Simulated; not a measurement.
# Pb4Pd4La4, r2SCAN: a self-consistent calculation at fixed positions

Program: an electronic-structure code (development build), plane waves with its own PAW datasets. The cell is a known structure type with other elements put in, at an estimated volume. It was generated, and needn't be a real material.

## Input

Lengths are in Å, energies in eV and positions fractional. Keys for the starting density, mixing and convergence are left out.

```yaml
crystal:
  lattice:
    - [7.52246621, 0.0, 0.0]
    - [0.0, 4.77853954, 0.0]
    - [0.0, 0.0, 8.21830041]
  atoms:
    - { symbol: Pb, position: [0.301, 0.25, 0.41] }
    - { symbol: Pb, position: [0.199, 0.75, 0.91] }
    - { symbol: Pb, position: [0.801, 0.25, 0.09] }
    - { symbol: Pb, position: [0.699, 0.75, 0.59] }
    - { symbol: Pd, position: [0.199, 0.25, 0.09] }
    - { symbol: Pd, position: [0.301, 0.75, 0.59] }
    - { symbol: Pd, position: [0.699, 0.25, 0.41] }
    - { symbol: Pd, position: [0.801, 0.75, 0.91] }
    - { symbol: La, position: [0.0, 0.25, 0.7] }
    - { symbol: La, position: [0.5, 0.75, 0.2] }
    - { symbol: La, position: [0.5, 0.25, 0.8] }
    - { symbol: La, position: [0.0, 0.75, 0.3] }
kpoints:
  mp_grid: { grid: [3, 4, 3], shift: [0.0, 0.5, 0.0] }
magnetization:
  spin_polarized: false
scf:
  occupations: { method: fermi_dirac }
  lower_state_search: "off"
hamiltonian:
  pseudopotentials: { kind: paw }
  xc: r2scan
basis:
  ecutwfc: 500
```

## Result

- Free energy: -100694.9499 eV per cell, -8391.2458 eV per atom (its zero depends on the PAW datasets)
- Energy extrapolated to zero smearing: -100694.8205 eV per cell
- Valence electrons: 172
- k-points at the start of the run: 8
- Spin: not polarised

Electrons near each atom are the smooth valence density's integral over a sphere (radii in Å: Pb 1.40, Pd 1.40, La 1.40). The spheres may overlap, only waves up to 11 Å⁻¹ are summed, and the values aren't ionic charges.

| Atom | Electrons |
|---|---|
| Pb 1 | 12.27 |
| Pb 2 | 12.27 |
| Pb 3 | 12.27 |
| Pb 4 | 12.27 |
| Pd 5 | 17.34 |
| Pd 6 | 17.34 |
| Pd 7 | 17.34 |
| Pd 8 | 17.34 |
| La 9 | 8.18 |
| La 10 | 8.18 |
| La 11 | 8.18 |
| La 12 | 8.18 |

Long-wave Fourier components of the smooth valence density, as its integral over the cell times exp(-iG·r), in electrons:

| h k l | d, Å | Re | Im |
|---|---|---|---|
| 1 0 1 | 5.549 | 19.3 | 0.00 |
| 1 0 -1 | 5.549 | 19.3 | 0.00 |
| 0 1 1 | 4.131 | -28.5 | 0.00 |
| 0 1 -1 | 4.131 | 28.5 | 0.00 |
| 0 0 2 | 4.109 | 21.2 | 0.00 |
| 2 0 0 | 3.761 | -51.2 | 0.00 |
| 1 1 1 | 3.621 | -14.0 | 0.00 |
| 1 1 -1 | 3.621 | -14.0 | 0.00 |
| 1 -1 1 | 3.621 | 14.0 | 0.00 |
| 1 -1 -1 | 3.621 | 14.0 | 0.00 |
| 1 0 2 | 3.606 | -15.0 | 0.00 |
| 1 0 -2 | 3.606 | 15.0 | 0.00 |
| 2 0 1 | 3.420 | -5.45 | 0.00 |
| 2 0 -1 | 3.420 | 5.45 | 0.00 |

This state isn't known to be the ground state.
